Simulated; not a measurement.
# Ba3In2Br2O5, PBEsol: a self-consistent calculation at fixed positions

Program: an electronic-structure code (development build), plane waves with its own PAW datasets. The cell is strained, with displaced atoms. It was generated, and needn't be a real material.

## Input

Lengths are in Å, energies in eV and positions fractional. Keys for the starting density, mixing and convergence are left out.

```yaml
crystal:
  lattice:
    - [-0.100573, 4.074877, -0.033813]
    - [4.321606, -0.100573, 0.007533]
    - [2.087629, 2.089893, -12.962153]
  atoms:
    - { symbol: Ba, position: [0.469928, 0.496595, 0.003088] }
    - { symbol: Ba, position: [0.344346, 0.330406, 0.309882] }
    - { symbol: Ba, position: [0.647502, 0.635455, 0.697262] }
    - { symbol: In, position: [0.078163, 0.084779, 0.838747] }
    - { symbol: In, position: [0.934188, 0.935104, 0.151852] }
    - { symbol: Br, position: [0.227804, 0.207611, 0.583759] }
    - { symbol: Br, position: [0.786834, 0.786176, 0.413713] }
    - { symbol: O, position: [0.615192, 0.077003, 0.822105] }
    - { symbol: O, position: [0.134616, 0.579994, 0.819491] }
    - { symbol: O, position: [0.407058, 0.925192, 0.171737] }
    - { symbol: O, position: [0.900644, 0.420396, 0.178524] }
    - { symbol: O, position: [0.989919, 0.986942, 0.999424] }
kpoints:
  mp_grid: { grid: [5, 4, 2], shift: [0.0, 0.0, 0.0] }
magnetization:
  spin_polarized: false
scf:
  occupations: { method: fermi_dirac, width: 0.0466 }
  lower_state_search: "off"
hamiltonian:
  pseudopotentials: { kind: paw }
  xc: pbesol
basis:
  ecutwfc: 420
```

## Result

- Free energy: -36928.5653 eV per cell, -3077.3804 eV per atom (its zero depends on the PAW datasets)
- Energy extrapolated to zero smearing: -36928.5653 eV per cell
- Valence electrons: 100
- k-points at the start of the run: 22
- Spin: not polarised

Electrons near each atom are the smooth valence density's integral over a sphere (radii in Å: Ba 1.40, In 1.40, Br 1.40, O 0.95). The spheres may overlap, only waves up to 11 Å⁻¹ are summed, and the values aren't ionic charges.

| Atom | Electrons |
|---|---|
| Ba 1 | 7.34 |
| Ba 2 | 7.41 |
| Ba 3 | 7.46 |
| In 4 | 11.89 |
| In 5 | 11.94 |
| Br 6 | 6.11 |
| Br 7 | 6.12 |
| O 8 | 5.70 |
| O 9 | 5.65 |
| O 10 | 5.68 |
| O 11 | 5.63 |
| O 12 | 5.70 |

Long-wave Fourier components of the smooth valence density, as its integral over the cell times exp(-iG·r), in electrons:

| h k l | d, Å | Re | Im |
|---|---|---|---|
| 0 0 1 | 12.948 | 21.6 | 0.43 |
| 0 0 2 | 6.474 | -15.3 | -0.55 |
| 0 0 3 | 4.316 | -18.5 | -3.40 |
| 0 1 0 | 4.261 | 12.5 | -1.43 |
| 0 1 1 | 4.257 | 12.5 | -0.52 |
| 1 0 1 | 4.032 | 13.1 | -1.37 |
| 1 0 0 | 4.012 | 11.5 | -1.79 |
| 0 1 -1 | 3.866 | 6.61 | 1.21 |
| 0 1 2 | 3.857 | 5.48 | 0.92 |
| 1 0 2 | 3.705 | 4.74 | -0.38 |
| 1 0 -1 | 3.659 | 5.66 | 0.06 |
| 0 1 -2 | 3.321 | -5.21 | 1.80 |
| 0 1 3 | 3.312 | -5.94 | 0.23 |
| 0 0 4 | 3.237 | -9.66 | -2.04 |

This state isn't known to be the ground state.
